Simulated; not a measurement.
# Zn2Tb2, PBE: a self-consistent calculation at fixed positions

Program: an electronic-structure code (development build), plane waves with its own PAW datasets. The cell matches entry 1540130 of the Crystallography Open Database, at 1.027 times its volume per atom.

## Input

Lengths are in Å, energies in eV and positions fractional. Keys for the starting density, mixing and convergence are left out.

```yaml
crystal:
  lattice:
    - [3.60740384, 3.60740384, 0.0]
    - [3.60740384, -3.60740384, 0.0]
    - [0.0, 0.0, 3.60740384]
  atoms:
    - { symbol: Zn, position: [0.0, 0.5, 0.5], spin: 0.0 }
    - { symbol: Zn, position: [0.5, 0.0, 0.5], spin: 0.0 }
    - { symbol: Tb, position: [0.0, 0.0, 0.0], spin: 6.0 }
    - { symbol: Tb, position: [0.5, 0.5, 0.0], spin: 6.0 }
kpoints:
  mp_grid: { grid: [4, 4, 5], shift: [0.5, 0.5, 0.5] }
magnetization:
  spin_polarized: true
scf:
  occupations: { method: fermi_dirac, width: 0.0183 }
hamiltonian:
  pseudopotentials: { kind: paw }
  xc: pbe
basis:
  ecutwfc: 420
```

## Result

- Free energy: -26526.8165 eV per cell, -6631.7041 eV per atom (its zero depends on the PAW datasets)
- Energy extrapolated to zero smearing: -26526.8136 eV per cell
- Valence electrons: 62
- k-points at the start of the run: 40 (the crystal's symmetry wasn't imposed)
- Spin: collinear
- Total spin moment of the cell: about 12.0 μB

Electrons near each atom are the smooth valence density's integral over a sphere (radii in Å: Zn 1.40, Tb 1.40). The spheres may overlap, only waves up to 11 Å⁻¹ are summed, and the values aren't ionic charges. The spin moments are the program's own, from other spheres that don't overlap.

| Atom | Electrons | Spin moment, μB |
|---|---|---|
| Zn 1 | 11.19 | 0.00 |
| Zn 2 | 11.19 | 0.00 |
| Tb 3 | 16.79 | 5.86 |
| Tb 4 | 16.79 | 5.87 |

Long-wave Fourier components of the smooth valence density, as its integral over the cell times exp(-iG·r), in electrons:

| h k l | d, Å | Re | Im |
|---|---|---|---|
| 0 0 1 | 3.607 | 7.57 | 0.00 |
| 1 1 0 | 3.607 | 7.53 | 0.00 |
| 1 -1 0 | 3.607 | 7.53 | 0.00 |
| 0 2 0 | 2.551 | 35.3 | 0.00 |
| 1 1 1 | 2.551 | 35.3 | 0.00 |
| 1 1 -1 | 2.551 | 35.3 | 0.00 |
| 1 -1 1 | 2.551 | 35.3 | 0.00 |
| 1 -1 -1 | 2.551 | 35.3 | 0.00 |
| 2 0 0 | 2.551 | 35.3 | 0.00 |
| 0 2 1 | 2.083 | 3.26 | 0.00 |
| 0 2 -1 | 2.083 | 3.26 | 0.00 |
| 2 0 1 | 2.083 | 3.27 | 0.00 |
| 2 0 -1 | 2.083 | 3.26 | 0.00 |
| 0 0 2 | 1.804 | 24.8 | 0.00 |

This state isn't known to be the ground state. An open f shell has many self-consistent states, and a run often ends in a higher one.
